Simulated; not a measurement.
# Br2Ho2O2, PBE: a self-consistent calculation at fixed positions

Program: an electronic-structure code (development build), plane waves with its own PAW datasets. The cell is a known structure type with other elements put in, at an estimated volume. It was generated, and needn't be a real material.

## Input

Lengths are in Å, energies in eV and positions fractional. Keys for the starting density, mixing and convergence are left out.

```yaml
crystal:
  lattice:
    - [3.819226, 0.0, 0.0]
    - [0.0, 3.819226, 0.0]
    - [0.0, 0.0, 8.384798]
  atoms:
    - { symbol: Br, position: [0.0, 0.5, 0.67] }
    - { symbol: Br, position: [0.5, 0.0, 0.33] }
    - { symbol: Ho, position: [0.0, 0.5, 0.133] }
    - { symbol: Ho, position: [0.5, 0.0, 0.867] }
    - { symbol: O, position: [0.0, 0.0, 0.0] }
    - { symbol: O, position: [0.5, 0.5, 0.0] }
kpoints:
  mp_grid: { grid: [5, 5, 2], shift: [0.0, 0.0, 0.5] }
magnetization:
  spin_polarized: false
scf:
  occupations: { method: fermi_dirac, width: 0.0243 }
  lower_state_search: "off"
hamiltonian:
  pseudopotentials: { kind: paw }
  xc: pbe
basis:
  ecutwfc: 420
```

## Result

- Free energy: -29344.7984 eV per cell, -4890.7997 eV per atom (its zero depends on the PAW datasets)
- Energy extrapolated to zero smearing: -29344.7552 eV per cell
- Valence electrons: 68
- k-points at the start of the run: 6
- Spin: not polarised

Electrons near each atom are the smooth valence density's integral over a sphere (radii in Å: Br 1.40, Ho 1.40, O 0.95). The spheres may overlap, only waves up to 11 Å⁻¹ are summed, and the values aren't ionic charges.

| Atom | Electrons |
|---|---|
| Br 1 | 6.09 |
| Br 2 | 6.09 |
| Ho 3 | 19.08 |
| Ho 4 | 19.08 |
| O 5 | 5.73 |
| O 6 | 5.73 |

Long-wave Fourier components of the smooth valence density, as its integral over the cell times exp(-iG·r), in electrons:

| h k l | d, Å | Re | Im |
|---|---|---|---|
| 0 0 1 | 8.385 | 31.7 | 0.00 |
| 0 0 2 | 4.192 | 2.55 | 0.00 |
| 0 1 1 | 3.476 | 0.00 | 15.5 |
| 0 1 -1 | 3.476 | 0.00 | -15.5 |
| 1 0 1 | 3.476 | 0.00 | -15.5 |
| 1 0 -1 | 3.476 | 0.00 | 15.5 |
| 0 1 2 | 2.823 | 0.00 | 30.2 |
| 0 1 -2 | 2.823 | 0.00 | -30.2 |
| 1 0 2 | 2.823 | 0.00 | -30.2 |
| 1 0 -2 | 2.823 | 0.00 | 30.2 |
| 0 0 3 | 2.795 | -7.31 | 0.00 |
| 1 1 0 | 2.701 | -21.2 | 0.00 |
| 1 -1 0 | 2.701 | -21.2 | 0.00 |
| 1 1 1 | 2.571 | -6.21 | 0.00 |

This state isn't known to be the ground state.
